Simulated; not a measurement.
# O3LaV, PBE with spin-orbit coupling: a self-consistent calculation at fixed positions

Program: an electronic-structure code (development build), plane waves with its own PAW datasets. The cell is strained, with displaced atoms. It was generated, and needn't be a real material.

## Input

Lengths are in Å, energies in eV and positions fractional. Keys for the starting density, mixing and convergence are left out.

```yaml
crystal:
  lattice:
    - [3.86466, -0.034627, -0.000559]
    - [-0.034627, 3.947269, 0.0746]
    - [-0.000559, 0.0746, 3.986389]
  atoms:
    - { symbol: O, position: [0.460054, 0.519237, 0.98967] }
    - { symbol: O, position: [0.962589, 0.487469, 0.503678] }
    - { symbol: O, position: [0.509443, 0.995637, 0.483292] }
    - { symbol: La, position: [0.016876, 0.020654, 0.028043] }
    - { symbol: V, position: [0.508454, 0.555935, 0.519217], spin: 2, spin_axis: [0.99996, -0.00896, -0.00014] }
kpoints:
  mp_grid: { grid: [5, 5, 5], shift: [0.5, 0.0, 0.5] }
magnetization:
  noncollinear: true
  spin_orbit: true
scf:
  occupations: { method: fermi_dirac }
hamiltonian:
  pseudopotentials: { kind: paw_fr }
  xc: pbe
basis:
  ecutwfc: 420
```

## Result

- Free energy: -10876.3425 eV per cell, -2175.2685 eV per atom (its zero depends on the PAW datasets)
- Energy extrapolated to zero smearing: -10876.2931 eV per cell
- Valence electrons: 42
- k-points at the start of the run: 125
- Spin: spinor wavefunctions
- Total spin moment of the cell: about (1.9, 0.0, 0.0) μB

Electrons near each atom are the smooth valence density's integral over a sphere (radii in Å: O 0.95, La 1.40, V 1.40). The spheres may overlap, only waves up to 11 Å⁻¹ are summed, and the values aren't ionic charges. The spin moments are the program's own, under a smooth weight round each atom that overlaps its neighbours', so an atom can show some of a neighbour's spin and they needn't add up to the total.

| Atom | Electrons | Spin moment (x, y, z), μB |
|---|---|---|
| O 1 | 5.72 | 0.19, 0.00, 0.00 |
| O 2 | 5.76 | 0.21, 0.00, 0.00 |
| O 3 | 5.78 | 0.21, 0.00, 0.00 |
| La 4 | 8.15 | 0.12, 0.00, 0.00 |
| V 5 | 13.77 | 1.40, -0.01, 0.00 |

Long-wave Fourier components of the smooth valence density, as the integral over the cell of the density times exp(-iG·r), in electrons:

| h k l | d, Å | Re | Im |
|---|---|---|---|
| 0 0 1 | 3.984 | -9.03 | 0.04 |
| 0 1 0 | 3.945 | -8.49 | 2.97 |
| 1 0 0 | 3.864 | -9.04 | 0.12 |
| 0 1 1 | 2.857 | 6.33 | -4.89 |
| 1 -1 0 | 2.785 | 6.53 | 3.69 |
| 1 0 1 | 2.774 | 7.10 | -4.41 |
| 1 0 -1 | 2.774 | 7.20 | -1.83 |
| 0 1 -1 | 2.752 | 6.84 | -0.07 |
| 1 1 0 | 2.736 | 6.37 | -4.51 |
| 1 -1 -1 | 2.312 | 6.76 | -1.25 |
| 1 1 1 | 2.284 | 6.88 | 4.47 |
| 1 -1 1 | 2.255 | 5.93 | 0.55 |
| 1 1 -1 | 2.228 | 6.11 | 2.63 |
| 0 0 2 | 1.992 | 15.8 | -0.95 |

This state isn't known to be the ground state.
